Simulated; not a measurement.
# Na2B6P6, PBE: a self-consistent calculation at fixed positions

Program: an electronic-structure code (development build), plane waves with its own PAW datasets. The cell is a slab in vacuum. It was generated, and needn't be a real material.

## Input

Lengths are in Å, energies in eV and positions fractional. Keys for the starting density, mixing and convergence are left out.

```yaml
crystal:
  lattice:
    - [9.181263, 0.0, 0.0]
    - [0.188763, -8.548634, 0.0]
    - [0.0, 0.0, 21.00410077]
  atoms:
    - { symbol: Na, position: [0.997227, 0.411237, 0.44289708] }
    - { symbol: Na, position: [0.495188, 0.763256, 0.55423266] }
    - { symbol: B, position: [0.41634, 0.320158, 0.54458036] }
    - { symbol: B, position: [0.906712, 0.842074, 0.45892158] }
    - { symbol: B, position: [0.229724, 0.8323, 0.54232554] }
    - { symbol: B, position: [0.725449, 0.325906, 0.44492939] }
    - { symbol: B, position: [0.136818, 0.070474, 0.49229953] }
    - { symbol: B, position: [0.649105, 0.069824, 0.49650618] }
    - { symbol: P, position: [0.284364, 0.255394, 0.46620409] }
    - { symbol: P, position: [0.789479, 0.876071, 0.52932482] }
    - { symbol: P, position: [0.003097, 0.213866, 0.56060418] }
    - { symbol: P, position: [0.50346, 0.940381, 0.43939582] }
    - { symbol: P, position: [0.060512, 0.70152, 0.47640421] }
    - { symbol: P, position: [0.583378, 0.476177, 0.52408545] }
kpoints:
  mp_grid: { grid: [2, 2, 1], shift: [0.5, 0.0, 0.0] }
magnetization:
  spin_polarized: false
scf:
  occupations: { method: fermi_dirac }
hamiltonian:
  pseudopotentials: { kind: paw }
  xc: pbe
basis:
  ecutwfc: 420
efield:
  axis: 3
  dipole_correction: true
  amplitude: 0.066
```

## Result

- Free energy: -8419.4918 eV per cell, -601.3923 eV per atom (its zero depends on the PAW datasets)
- Energy extrapolated to zero smearing: -8419.3121 eV per cell
- Valence electrons: 66
- k-points at the start of the run: 2
- Spin: not polarised

Electrons near each atom are the smooth valence density's integral over a sphere (radii in Å: Na 1.40, B 1.15, P 1.39). The spheres may overlap, only waves up to 11 Å⁻¹ are summed, and the values aren't ionic charges.

| Atom | Electrons |
|---|---|
| Na 1 | 8.28 |
| Na 2 | 8.33 |
| B 3 | 2.28 |
| B 4 | 2.76 |
| B 5 | 2.04 |
| B 6 | 1.99 |
| B 7 | 2.23 |
| B 8 | 2.26 |
| P 9 | 4.19 |
| P 10 | 4.46 |
| P 11 | 3.92 |
| P 12 | 4.02 |
| P 13 | 4.42 |
| P 14 | 4.18 |

Long-wave Fourier components of the smooth valence density, as its integral over the cell times exp(-iG·r), in electrons:

| h k l | d, Å | Re | Im |
|---|---|---|---|
| 0 0 1 | 21.004 | -62.3 | -0.67 |
| 0 0 2 | 10.502 | 52.1 | 1.14 |
| 1 0 0 | 9.179 | 0.40 | 0.75 |
| 0 1 0 | 8.549 | 1.25 | 0.98 |
| 1 0 1 | 8.411 | -0.11 | -4.86 |
| 1 0 -1 | 8.411 | -0.65 | 3.48 |
| 0 1 1 | 7.918 | -4.31 | 0.47 |
| 0 1 -1 | 7.918 | 1.87 | -2.67 |
| 0 0 3 | 7.001 | -37.8 | -1.31 |
| 1 0 2 | 6.911 | -0.07 | 8.63 |
| 1 0 -2 | 6.911 | 0.69 | -7.55 |
| 0 1 2 | 6.630 | 7.13 | -1.63 |
| 0 1 -2 | 6.630 | -4.70 | 4.36 |
| 1 1 0 | 6.326 | -7.28 | -7.61 |

This state isn't known to be the ground state.
